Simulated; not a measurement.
# Au4Si4Ce2, PBE: a self-consistent calculation at fixed positions

Program: an electronic-structure code (development build), plane waves with its own PAW datasets. The cell matches entry 1510380 of the Crystallography Open Database, at 1.007 times its volume per atom.

## Input

Lengths are in Å, energies in eV and positions fractional. Keys for the starting density, mixing and convergence are left out.

```yaml
crystal:
  lattice:
    - [0.0, 4.31066041, 0.0]
    - [2.15533021, -2.15533021, 5.11786302]
    - [-4.31066041, 0.0, 10.23572605]
  atoms:
    - { symbol: Au, position: [0.125, 0.25, 0.625] }
    - { symbol: Au, position: [0.625, 0.25, 0.125] }
    - { symbol: Au, position: [0.375, 0.75, 0.875] }
    - { symbol: Au, position: [0.875, 0.75, 0.375] }
    - { symbol: Si, position: [0.19385, 0.3877, 0.19385] }
    - { symbol: Si, position: [0.69385, 0.3877, 0.69385] }
    - { symbol: Si, position: [0.30615, 0.6123, 0.30615] }
    - { symbol: Si, position: [0.80615, 0.6123, 0.80615] }
    - { symbol: Ce, position: [0.0, 0.0, 0.0] }
    - { symbol: Ce, position: [0.5, 0.0, 0.5] }
kpoints:
  mp_grid: { grid: [5, 5, 3], shift: [0.0, 0.0, 0.5] }
magnetization:
  spin_polarized: true
scf:
  occupations: { method: fermi_dirac }
hamiltonian:
  pseudopotentials: { kind: paw }
  xc: pbe
basis:
  ecutwfc: 420
```

## Result

- Free energy: -68297.8552 eV per cell, -6829.7855 eV per atom (its zero depends on the PAW datasets)
- Energy extrapolated to zero smearing: -68297.6478 eV per cell
- Valence electrons: 116
- k-points at the start of the run: 24
- Spin: collinear
- Total spin moment of the cell: about 1.4 μB

Electrons near each atom are the smooth valence density's integral over a sphere (radii in Å: Au 1.40, Si 1.40, Ce 1.40). The spheres may overlap, only waves up to 11 Å⁻¹ are summed, and the values aren't ionic charges. The spin moments are the program's own, from other spheres that don't overlap.

| Atom | Electrons | Spin moment, μB |
|---|---|---|
| Au 1 | 18.02 | 0.00 |
| Au 2 | 18.02 | 0.00 |
| Au 3 | 18.02 | 0.00 |
| Au 4 | 18.02 | 0.00 |
| Si 5 | 3.59 | -0.01 |
| Si 6 | 3.59 | -0.01 |
| Si 7 | 3.59 | -0.01 |
| Si 8 | 3.59 | -0.01 |
| Ce 9 | 9.30 | 0.67 |
| Ce 10 | 9.30 | 0.67 |

Long-wave Fourier components of the smooth valence density, as its integral over the cell times exp(-iG·r), in electrons:

| h k l | d, Å | Re | Im |
|---|---|---|---|
| 0 1 2 | 5.118 | -45.2 | 0.00 |
| 0 0 2 | 3.973 | 7.41 | 0.00 |
| 0 1 0 | 3.973 | 7.41 | 0.00 |
| 1 0 1 | 3.973 | 7.42 | 0.00 |
| 1 -1 -1 | 3.973 | 7.42 | 0.00 |
| 1 0 -1 | 3.048 | -33.8 | 0.00 |
| 1 -1 1 | 3.048 | -33.8 | 0.00 |
| 0 1 4 | 2.675 | 8.67 | 0.00 |
| 0 2 2 | 2.675 | 8.67 | 0.00 |
| 1 1 3 | 2.675 | 8.67 | 0.00 |
| 1 -2 -3 | 2.675 | 8.67 | 0.00 |
| 1 0 3 | 2.619 | 48.3 | 0.00 |
| 1 -1 -3 | 2.619 | 48.3 | 0.00 |
| 1 1 1 | 2.619 | 48.3 | 0.00 |

This state isn't known to be the ground state. An open f shell has many self-consistent states, and a run often ends in a higher one.
